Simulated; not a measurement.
# P6Sn2, r2SCAN: a self-consistent calculation at fixed positions

Program: an electronic-structure code (development build), plane waves with its own PAW datasets. The cell is strained, with displaced atoms. It was generated, and needn't be a real material.

## Input

Lengths are in Å, energies in eV and positions fractional. Keys for the starting density, mixing and convergence are left out.

```yaml
crystal:
  lattice:
    - [3.696822, 2.130133, 3.515124]
    - [-3.694091, 2.130514, 3.512018]
    - [0.001695, -4.263538, 3.515328]
  atoms:
    - { symbol: P, position: [0.820536, 0.24453, 0.810386] }
    - { symbol: P, position: [0.795502, 0.807886, 0.247665] }
    - { symbol: P, position: [0.245016, 0.788316, 0.811812] }
    - { symbol: P, position: [0.210659, 0.742613, 0.194204] }
    - { symbol: P, position: [0.742387, 0.196695, 0.182611] }
    - { symbol: P, position: [0.221707, 0.196272, 0.751032] }
    - { symbol: Sn, position: [0.248907, 0.258239, 0.268538] }
    - { symbol: Sn, position: [0.771933, 0.740333, 0.718014] }
kpoints:
  mp_grid: { grid: [4, 4, 4], shift: [0.5, 0.5, 0.5] }
magnetization:
  spin_polarized: false
scf:
  occupations: { method: fermi_dirac, width: 0.0167 }
  lower_state_search: "off"
hamiltonian:
  pseudopotentials: { kind: paw }
  xc: r2scan
basis:
  ecutwfc: 500
```

## Result

- Free energy: -16631.9374 eV per cell, -2078.9922 eV per atom (its zero depends on the PAW datasets)
- Energy extrapolated to zero smearing: -16631.9352 eV per cell
- Valence electrons: 58
- k-points at the start of the run: 32
- Spin: not polarised

Electrons near each atom are the smooth valence density's integral over a sphere (radii in Å: P 1.39, Sn 1.40). The spheres may overlap, only waves up to 11 Å⁻¹ are summed, and the values aren't ionic charges.

| Atom | Electrons |
|---|---|
| P 1 | 4.87 |
| P 2 | 4.74 |
| P 3 | 4.78 |
| P 4 | 4.77 |
| P 5 | 4.93 |
| P 6 | 4.69 |
| Sn 7 | 12.22 |
| Sn 8 | 12.20 |

Long-wave Fourier components of the smooth valence density, as its integral over the cell times exp(-iG·r), in electrons:

| h k l | d, Å | Re | Im |
|---|---|---|---|
| 1 0 0 | 5.471 | 5.70 | -0.42 |
| 0 0 1 | 5.468 | 1.96 | -0.15 |
| 0 1 0 | 5.468 | 3.24 | 0.05 |
| 1 0 1 | 4.071 | -13.6 | 0.94 |
| 0 1 1 | 4.068 | -13.4 | -1.10 |
| 1 1 0 | 4.066 | -14.0 | 1.66 |
| 1 -1 0 | 3.696 | 14.3 | -0.81 |
| 0 1 -1 | 3.693 | 14.5 | -0.73 |
| 1 0 -1 | 3.692 | 13.9 | -2.20 |
| 1 1 1 | 3.514 | 11.0 | -0.08 |
| 1 -1 1 | 3.063 | -2.87 | 0.34 |
| 1 -1 -1 | 3.061 | -7.48 | 0.59 |
| 1 1 -1 | 3.059 | 1.22 | -0.14 |
| 2 0 0 | 2.736 | -22.3 | 2.43 |

This state isn't known to be the ground state.
